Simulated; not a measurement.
# PdO2Ag2, r2SCAN50: a self-consistent calculation at fixed positions

Program: an electronic-structure code (development build), plane waves with its own PAW datasets. The cell matches entry 1509691 of the Crystallography Open Database, at 1.011 times its volume per atom.

## Input

Lengths are in Å, energies in eV and positions fractional. Keys for the starting density, mixing and convergence are left out.

```yaml
crystal:
  lattice:
    - [0.0, 3.018747, 0.0]
    - [4.571454, 0.0, 0.0]
    - [2.285727, 1.509374, -4.966465]
  atoms:
    - { symbol: Pd, position: [0.0, 0.0, 0.0], spin: 1.0 }
    - { symbol: O, position: [0.3627, 0.8627, 0.2746], spin: 0.0 }
    - { symbol: O, position: [0.6373, 0.1373, 0.7254], spin: 0.0 }
    - { symbol: Ag, position: [0.35758, 0.35758, 0.28484], spin: 0.0 }
    - { symbol: Ag, position: [0.64242, 0.64242, 0.71516], spin: 0.0 }
kpoints:
  mp_grid: { grid: [4, 3, 2], shift: [0, 0, 0] }
magnetization:
  spin_polarized: true
scf:
  occupations: { method: fermi_dirac }
hamiltonian:
  pseudopotentials: { kind: paw }
  xc: r2scan50
basis:
  ecutwfc: 500
```

## Result

The hybrid ran on the mesh above. Its free energy and density were then corrected to a 6×4×4 mesh, by adding the change that an r2SCAN run showed between the two meshes.

- Free energy: -23321.2079 eV per cell, -4664.2416 eV per atom (its zero depends on the PAW datasets)
- Valence electrons: 68
- Spin: collinear, with every site's spin moment under 0.01 μB

Electrons near each atom are the smooth valence density's integral over a sphere (radii in Å: Pd 1.40, O 0.95, Ag 1.40). The spheres may overlap, only waves up to 11 Å⁻¹ are summed, and the values aren't ionic charges.

| Atom | Electrons |
|---|---|
| Pd 1 | 17.59 |
| O 2 | 5.69 |
| O 3 | 5.69 |
| Ag 4 | 17.98 |
| Ag 5 | 17.98 |

Long-wave Fourier components of the smooth valence density, as its integral over the cell times exp(-iG·r), in electrons:

| h k l | d, Å | Re | Im |
|---|---|---|---|
| 0 0 1 | 4.966 | 6.38 | 0.00 |
| 0 1 0 | 4.153 | 1.82 | 0.00 |
| 0 1 1 | 4.153 | 1.82 | 0.00 |
| 1 0 0 | 2.888 | -9.89 | 0.00 |
| 1 0 1 | 2.888 | -9.88 | 0.00 |
| 0 1 2 | 2.682 | 24.3 | 0.00 |
| 0 1 -1 | 2.682 | 24.3 | 0.00 |
| 1 1 1 | 2.519 | 24.1 | 0.00 |
| 1 -1 0 | 2.519 | 24.1 | 0.00 |
| 0 0 2 | 2.483 | -17.2 | 0.00 |
| 0 2 1 | 2.286 | 35.8 | 0.00 |
| 1 1 0 | 2.247 | 5.62 | 0.00 |
| 1 1 2 | 2.247 | 5.61 | 0.00 |
| 1 -1 1 | 2.247 | 5.61 | 0.00 |

This state isn't known to be the ground state.
